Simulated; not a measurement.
# ClBiOTb, a composed functional: a self-consistent calculation at fixed positions

Program: an electronic-structure code (development build), plane waves with its own PAW datasets. The system is an isolated atom, molecule or cluster in a periodic box.

## Input

Lengths are in Å, energies in eV and positions fractional. Keys for the starting density, mixing and convergence are left out.

```yaml
crystal:
  lattice:
    - [16.572092, 0.0, 0.0]
    - [0.0, 16.572092, 0.0]
    - [0.0, 0.0, 16.572092]
  atoms:
    - { symbol: Cl, position: [0.5, 0.5, 0.5] }
    - { symbol: Bi, position: [0.613634984, 0.386365016, 0.614422384] }
    - { symbol: O, position: [0.5, 0.386365016, 0.679342141] }
    - { symbol: Tb, position: [0.5, 0.5, 0.762196113] }
kpoints:
  mp_grid: { grid: [1, 1, 1], shift: [0.0, 0.0, 0.0] }
magnetization:
  spin_polarized: false
scf:
  occupations: { method: cold, width: 0.0511 }
  lower_state_search: "off"
hamiltonian:
  pseudopotentials: { kind: paw }
  xc: { exchange: { rpbe: 0.13, b88: 0.87 }, correlation: lyp }
basis:
  ecutwfc: 420
```

## Result

- Free energy: -24032.5212 eV per cell, -6008.1303 eV per atom (its zero depends on the PAW datasets)
- Energy extrapolated to zero smearing: -24032.5084 eV per cell
- Valence electrons: 47
- k-points at the start of the run: 1
- Spin: not polarised

Electrons near each atom are the smooth valence density's integral over a sphere (radii in Å: Cl 1.28, Bi 1.40, O 0.95, Tb 1.40). The spheres may overlap, only waves up to 11 Å⁻¹ are summed, and the values aren't ionic charges.

| Atom | Electrons |
|---|---|
| Cl 1 | 6.04 |
| Bi 2 | 12.64 |
| O 3 | 5.50 |
| Tb 4 | 16.79 |

Long-wave Fourier components of the smooth valence density, as its integral over the cell times exp(-iG·r), in electrons:

| h k l | d, Å | Re | Im |
|---|---|---|---|
| 0 0 1 | 16.572 | -19.4 | 33.2 |
| 0 1 0 | 16.572 | -41.0 | -13.6 |
| 1 0 0 | 16.572 | -42.5 | 9.46 |
| 0 1 1 | 11.718 | 25.5 | -20.3 |
| 0 1 -1 | 11.718 | 5.97 | 37.5 |
| 1 0 1 | 11.718 | 10.3 | -37.1 |
| 1 0 -1 | 11.718 | 22.5 | 23.4 |
| 1 1 0 | 11.718 | 43.4 | 4.06 |
| 1 -1 0 | 11.718 | 31.5 | -18.1 |
| 1 1 1 | 9.568 | -21.5 | 28.7 |
| 1 1 -1 | 9.568 | -14.2 | -32.2 |
| 1 -1 1 | 9.568 | 3.59 | 34.7 |
| 1 -1 -1 | 9.568 | -21.8 | -10.9 |
| 0 0 2 | 8.286 | -12.3 | -15.4 |

This state isn't known to be the ground state.
